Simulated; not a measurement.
# O4I2Bi2Sr2, PBEsol: a self-consistent calculation at fixed positions

Program: an electronic-structure code (development build), plane waves with its own PAW datasets. The cell is a slab in vacuum. It was generated, and needn't be a real material.

## Input

Lengths are in Å, energies in eV and positions fractional. Keys for the starting density, mixing and convergence are left out.

```yaml
crystal:
  lattice:
    - [5.96041, 0.0, 0.0]
    - [-0.023706, -5.756064, 0.0]
    - [0.0, 0.0, 21.85077257]
  atoms:
    - { symbol: O, position: [0.415923, 0.977075, 0.45163595] }
    - { symbol: O, position: [0.911559, 0.492758, 0.45147409] }
    - { symbol: O, position: [0.913347, 0.972474, 0.45609675] }
    - { symbol: O, position: [0.420549, 0.483605, 0.45249867] }
    - { symbol: I, position: [0.146205, 0.737181, 0.61099774] }
    - { symbol: I, position: [0.658823, 0.219774, 0.6086765] }
    - { symbol: Bi, position: [0.165534, 0.739327, 0.40641926] }
    - { symbol: Bi, position: [0.162734, 0.242465, 0.49535108] }
    - { symbol: Sr, position: [0.664634, 0.741495, 0.51607256] }
    - { symbol: Sr, position: [0.673277, 0.247381, 0.38900226] }
kpoints:
  mp_grid: { grid: [3, 3, 1], shift: [0.0, 0.5, 0.0] }
magnetization:
  spin_polarized: false
scf:
  occupations: { method: fermi_dirac }
  lower_state_search: "off"
hamiltonian:
  pseudopotentials: { kind: paw }
  xc: pbesol
efield:
  axis: 3
  dipole_correction: true
basis:
  ecutwfc: 420
```

## Result

- Free energy: -48580.8738 eV per cell, -4858.0874 eV per atom (its zero depends on the PAW datasets)
- Energy extrapolated to zero smearing: -48580.7854 eV per cell
- Valence electrons: 108
- k-points at the start of the run: 5
- Spin: not polarised

Electrons near each atom are the smooth valence density's integral over a sphere (radii in Å: O 0.95, I 1.40, Bi 1.40, Sr 1.40). The spheres may overlap, only waves up to 11 Å⁻¹ are summed, and the values aren't ionic charges.

| Atom | Electrons |
|---|---|
| O 1 | 5.58 |
| O 2 | 5.60 |
| O 3 | 5.59 |
| O 4 | 5.59 |
| I 5 | 15.02 |
| I 6 | 15.03 |
| Bi 7 | 12.72 |
| Bi 8 | 12.64 |
| Sr 9 | 8.09 |
| Sr 10 | 8.06 |

Long-wave Fourier components of the smooth valence density, as its integral over the cell times exp(-iG·r), in electrons:

| h k l | d, Å | Re | Im |
|---|---|---|---|
| 0 0 1 | 21.851 | -93.1 | 0.70 |
| 0 0 2 | 10.925 | 56.0 | 2.13 |
| 0 0 3 | 7.284 | -14.4 | -9.76 |
| 1 0 0 | 5.960 | 5.77 | -6.46 |
| 0 1 0 | 5.756 | 0.95 | 1.32 |
| 1 0 1 | 5.750 | -7.94 | 5.36 |
| 1 0 -1 | 5.750 | -2.52 | 7.11 |
| 0 1 1 | 5.566 | 0.00 | 0.69 |
| 0 1 -1 | 5.566 | -1.51 | -2.17 |
| 0 0 4 | 5.463 | -14.7 | 19.8 |
| 1 0 2 | 5.232 | 9.07 | -3.52 |
| 1 0 -2 | 5.232 | -1.38 | -7.46 |
| 0 1 2 | 5.093 | -1.41 | -3.10 |
| 0 1 -2 | 5.093 | 2.01 | 1.37 |

This state isn't known to be the ground state.
